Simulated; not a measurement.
# K2Ge6Lu2, PBE with spin-orbit coupling: a self-consistent calculation at fixed positions

Program: an electronic-structure code (development build), plane waves with its own PAW datasets. The cell is a known structure type with other elements put in, at an estimated volume. It was generated, and needn't be a real material.

## Input

Lengths are in Å, energies in eV and positions fractional. Keys for the starting density, mixing and convergence are left out.

```yaml
crystal:
  lattice:
    - [6.520637, 0.0, 0.0]
    - [-3.260319, 5.647039, 0.0]
    - [0.0, 0.0, 6.057645]
  atoms:
    - { symbol: K, position: [0.3333, 0.6667, 0.75] }
    - { symbol: K, position: [0.6666, 0.3333, 0.25] }
    - { symbol: Ge, position: [0.19322, 0.3864, 0.25] }
    - { symbol: Ge, position: [0.80682, 0.19322, 0.75] }
    - { symbol: Ge, position: [0.6136, 0.80682, 0.25] }
    - { symbol: Ge, position: [0.80678, 0.6136, 0.75] }
    - { symbol: Ge, position: [0.19318, 0.80678, 0.25] }
    - { symbol: Ge, position: [0.3864, 0.19318, 0.75] }
    - { symbol: Lu, position: [0.0, 0.0, 0.0] }
    - { symbol: Lu, position: [0.0, 0.0, 0.5] }
kpoints:
  mp_grid: { grid: [3, 3, 3], shift: [0.0, 0.0, 0.5] }
magnetization:
  noncollinear: true
  spin_orbit: true
scf:
  occupations: { method: fermi_dirac }
hamiltonian:
  pseudopotentials: { kind: paw_fr }
  xc: pbe
basis:
  ecutwfc: 420
```

## Result

- Free energy: -58343.8653 eV per cell, -5834.3865 eV per atom (its zero depends on the PAW datasets)
- Energy extrapolated to zero smearing: -58343.7000 eV per cell
- Valence electrons: 152
- k-points at the start of the run: 10
- Spin: spinor wavefunctions, with every site's spin moment under 0.01 μB

Electrons near each atom are the smooth valence density's integral over a sphere (radii in Å: K 1.40, Ge 1.40, Lu 1.40). The spheres may overlap, only waves up to 11 Å⁻¹ are summed, and the values aren't ionic charges.

| Atom | Electrons |
|---|---|
| K 1 | 7.88 |
| K 2 | 7.88 |
| Ge 3 | 12.90 |
| Ge 4 | 12.90 |
| Ge 5 | 12.90 |
| Ge 6 | 12.90 |
| Ge 7 | 12.90 |
| Ge 8 | 12.90 |
| Lu 9 | 23.42 |
| Lu 10 | 23.42 |

Long-wave Fourier components of the smooth valence density, as its integral over the cell times exp(-iG·r), in electrons:

| h k l | d, Å | Re | Im |
|---|---|---|---|
| 0 1 0 | 5.647 | 35.3 | 0.00 |
| 1 -1 0 | 5.647 | 35.3 | 0.00 |
| 1 0 0 | 5.647 | 35.3 | 0.00 |
| 0 1 1 | 4.131 | 16.3 | 0.00 |
| 0 1 -1 | 4.131 | -16.3 | 0.00 |
| 1 -1 1 | 4.131 | 16.3 | 0.00 |
| 1 -1 -1 | 4.131 | -16.3 | 0.00 |
| 1 0 1 | 4.131 | -16.3 | 0.00 |
| 1 0 -1 | 4.131 | 16.3 | 0.00 |
| 1 -2 0 | 3.260 | 31.5 | 0.00 |
| 1 1 0 | 3.260 | 31.5 | 0.00 |
| 2 -1 0 | 3.260 | 31.5 | 0.01 |
| 0 0 2 | 3.029 | -33.6 | 0.00 |
| 0 2 0 | 2.824 | 2.93 | 0.00 |

This state isn't known to be the ground state.
